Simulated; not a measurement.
# N3O6CdCs, a composed functional: a self-consistent calculation at fixed positions

Program: an electronic-structure code (development build), plane waves with its own PAW datasets. The cell is a slab in vacuum. It was generated, and needn't be a real material.

## Input

Lengths are in Å, energies in eV and positions fractional. Keys for the starting density, mixing and convergence are left out.

```yaml
crystal:
  lattice:
    - [5.368509, 0.0, 0.0]
    - [0.15256, 5.383138, 0.0]
    - [0.0, 0.0, 12.871535]
  atoms:
    - { symbol: "N", position: [0.924549, 0.03728, 0.306291] }
    - { symbol: "N", position: [0.980704, 0.492474, 0.151148] }
    - { symbol: "N", position: [0.515897, 0.096354, 0.127304] }
    - { symbol: O, position: [0.026459, 0.860477, 0.360488] }
    - { symbol: O, position: [0.128415, 0.606775, 0.107251] }
    - { symbol: O, position: [0.391889, 0.005445, 0.056871] }
    - { symbol: Cd, position: [0.967567, 0.012665, 0.110553] }
    - { symbol: O, position: [0.931714, 0.257757, 0.340574] }
    - { symbol: O, position: [0.755274, 0.560497, 0.144134] }
    - { symbol: O, position: [0.455373, 0.085856, 0.216787] }
    - { symbol: Cs, position: [0.457678, 0.558972, 0.332753] }
kpoints:
  mp_grid: { grid: [4, 4, 1], shift: [0.0, 0.0, 0.0] }
magnetization:
  spin_polarized: false
scf:
  occupations: { method: fermi_dirac, width: 0.1231 }
  lower_state_search: "off"
hamiltonian:
  pseudopotentials: { kind: paw }
  xc: { exchange: r2scan, correlation: pbe }
basis:
  ecutwfc: 500
```

## Result

- Free energy: -18508.6716 eV per cell, -1682.6065 eV per atom (its zero depends on the PAW datasets)
- Energy extrapolated to zero smearing: -18508.6712 eV per cell
- Valence electrons: 80
- k-points at the start of the run: 10
- Spin: not polarised

Electrons near each atom are the smooth valence density's integral over a sphere (radii in Å: N 1.02, O 0.95, Cd 1.40, Cs 1.40). The spheres may overlap, only waves up to 11 Å⁻¹ are summed, and the values aren't ionic charges.

| Atom | Electrons |
|---|---|
| N 1 | 5.84 |
| N 2 | 6.37 |
| N 3 | 6.30 |
| O 4 | 5.90 |
| O 5 | 6.19 |
| O 6 | 6.02 |
| Cd 7 | 18.47 |
| O 8 | 5.93 |
| O 9 | 5.98 |
| O 10 | 6.09 |
| Cs 11 | 6.72 |

Long-wave Fourier components of the smooth valence density, as its integral over the cell times exp(-iG·r), in electrons:

| h k l | d, Å | Re | Im |
|---|---|---|---|
| 0 0 1 | 12.871 | 23.3 | -57.5 |
| 0 0 2 | 6.436 | -9.66 | -23.7 |
| 0 1 0 | 5.383 | 18.8 | -1.60 |
| 1 0 0 | 5.366 | 19.6 | 2.76 |
| 0 1 1 | 4.966 | 9.33 | -11.2 |
| 0 1 -1 | 4.966 | 13.9 | 11.0 |
| 1 0 1 | 4.953 | 9.17 | -14.3 |
| 1 0 -1 | 4.953 | 1.48 | 13.3 |
| 0 0 3 | 4.290 | -3.86 | -26.1 |
| 0 1 2 | 4.129 | 3.03 | -6.44 |
| 0 1 -2 | 4.129 | 3.17 | 13.9 |
| 1 0 2 | 4.122 | 2.38 | -10.9 |
| 1 0 -2 | 4.122 | -0.96 | 2.28 |
| 1 1 0 | 3.856 | 11.4 | 1.32 |

This state isn't known to be the ground state.
